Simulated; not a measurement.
# Zn2F4, PBE: a self-consistent calculation at fixed positions

Program: an electronic-structure code (development build), plane waves with its own PAW datasets. The cell matches entry 9007539 of the Crystallography Open Database, at 1.009 times its volume per atom.

## Input

Lengths are in Å, energies in eV and positions fractional. Keys for the starting density, mixing and convergence are left out.

```yaml
crystal:
  lattice:
    - [4.718635, 0.0, 0.0]
    - [0.0, 4.718635, 0.0]
    - [0.0, 0.0, 3.143015]
  atoms:
    - { symbol: Zn, position: [0.0, 0.0, 0.0] }
    - { symbol: Zn, position: [0.5, 0.5, 0.5] }
    - { symbol: F, position: [0.3024, 0.3024, 0.0] }
    - { symbol: F, position: [0.1976, 0.8024, 0.5] }
    - { symbol: F, position: [0.6976, 0.6976, 0.0] }
    - { symbol: F, position: [0.8024, 0.1976, 0.5] }
kpoints:
  mp_grid: { grid: [4, 4, 6], shift: [0.0, 0.0, 0.5] }
magnetization:
  spin_polarized: false
scf:
  occupations: { method: fermi_dirac }
  lower_state_search: "off"
hamiltonian:
  pseudopotentials: { kind: paw }
  xc: pbe
basis:
  ecutwfc: 420
```

## Result

- Free energy: -9874.1497 eV per cell, -1645.6916 eV per atom (its zero depends on the PAW datasets)
- Energy extrapolated to zero smearing: -9874.1497 eV per cell
- Valence electrons: 52
- k-points at the start of the run: 18
- Spin: not polarised

Electrons near each atom are the smooth valence density's integral over a sphere (radii in Å: Zn 1.40, F 0.96). The spheres may overlap, only waves up to 11 Å⁻¹ are summed, and the values aren't ionic charges.

| Atom | Electrons |
|---|---|
| Zn 1 | 11.57 |
| Zn 2 | 11.57 |
| F 3 | 6.74 |
| F 4 | 6.74 |
| F 5 | 6.74 |
| F 6 | 6.74 |

Long-wave Fourier components of the smooth valence density, as its integral over the cell times exp(-iG·r), in electrons:

| h k l | d, Å | Re | Im |
|---|---|---|---|
| 1 1 0 | 3.337 | 19.9 | 0.00 |
| 1 -1 0 | 3.337 | 19.9 | 0.00 |
| 0 1 1 | 2.616 | 9.04 | 0.00 |
| 0 1 -1 | 2.616 | 9.04 | 0.00 |
| 1 0 1 | 2.616 | 9.04 | 0.00 |
| 1 0 -1 | 2.616 | 9.04 | 0.00 |
| 0 2 0 | 2.359 | -0.08 | 0.00 |
| 2 0 0 | 2.359 | -0.08 | 0.00 |
| 1 1 1 | 2.288 | -16.3 | 0.00 |
| 1 1 -1 | 2.288 | -16.3 | 0.00 |
| 1 -1 1 | 2.288 | 16.3 | 0.00 |
| 1 -1 -1 | 2.288 | 16.3 | 0.00 |
| 1 2 0 | 2.110 | 9.79 | 0.00 |
| 1 -2 0 | 2.110 | -9.79 | 0.00 |

This state isn't known to be the ground state.
